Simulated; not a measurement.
# BiO4, r2SCAN: a self-consistent calculation at fixed positions

Program: an electronic-structure code (development build), plane waves with its own PAW datasets. The system is an isolated atom, molecule or cluster in a periodic box.

## Input

Lengths are in Å, energies in eV and positions fractional. Keys for the starting density, mixing and convergence are left out.

```yaml
crystal:
  lattice:
    - [12.800221, 0.0, 0.0]
    - [0.0, 11.499556, 0.0]
    - [0.0, 0.0, 12.864216]
  atoms:
    - { symbol: Bi, position: [0.521094076, 0.567906304, 0.493228417] }
    - { symbol: O, position: [0.40792645, 0.521793136, 0.61374363] }
    - { symbol: O, position: [0.38818747, 0.502804047, 0.403320961] }
    - { symbol: O, position: [0.594372058, 0.432093696, 0.38625637] }
    - { symbol: O, position: [0.61181253, 0.453612168, 0.60163631] }
kpoints:
  mp_grid: { grid: [1, 1, 1], shift: [0.0, 0.0, 0.0] }
magnetization:
  spin_polarized: false
scf:
  occupations: { method: cold, width: 0.0526 }
  lower_state_search: "off"
hamiltonian:
  pseudopotentials: { kind: paw }
  xc: r2scan
basis:
  ecutwfc: 500
```

## Result

- Free energy: -14666.2288 eV per cell, -2933.2458 eV per atom (its zero depends on the PAW datasets)
- Energy extrapolated to zero smearing: -14666.2177 eV per cell
- Valence electrons: 39
- k-points at the start of the run: 1
- Spin: not polarised

Electrons near each atom are the smooth valence density's integral over a sphere (radii in Å: Bi 1.40, O 0.95). The spheres may overlap, only waves up to 11 Å⁻¹ are summed, and the values aren't ionic charges.

| Atom | Electrons |
|---|---|
| Bi 1 | 12.67 |
| O 2 | 5.27 |
| O 3 | 5.27 |
| O 4 | 5.23 |
| O 5 | 5.24 |

Long-wave Fourier components of the smooth valence density, as its integral over the cell times exp(-iG·r), in electrons:

| h k l | d, Å | Re | Im |
|---|---|---|---|
| 0 0 1 | 12.864 | -32.7 | -0.42 |
| 1 0 0 | 12.800 | -32.9 | 1.85 |
| 0 1 0 | 11.500 | -35.7 | 2.22 |
| 1 0 1 | 9.074 | 27.7 | -1.30 |
| 1 0 -1 | 9.074 | 27.9 | -2.10 |
| 0 1 1 | 8.573 | 28.9 | -2.63 |
| 0 1 -1 | 8.573 | 30.6 | -3.00 |
| 1 1 0 | 8.554 | 32.3 | -3.91 |
| 1 -1 0 | 8.554 | 27.7 | 1.53 |
| 1 1 1 | 7.123 | -25.9 | 4.15 |
| 1 1 -1 | 7.123 | -27.8 | 4.46 |
| 1 -1 1 | 7.123 | -24.2 | -2.23 |
| 1 -1 -1 | 7.123 | -23.2 | -1.76 |
| 0 0 2 | 6.432 | 17.4 | 0.92 |

This state isn't known to be the ground state.
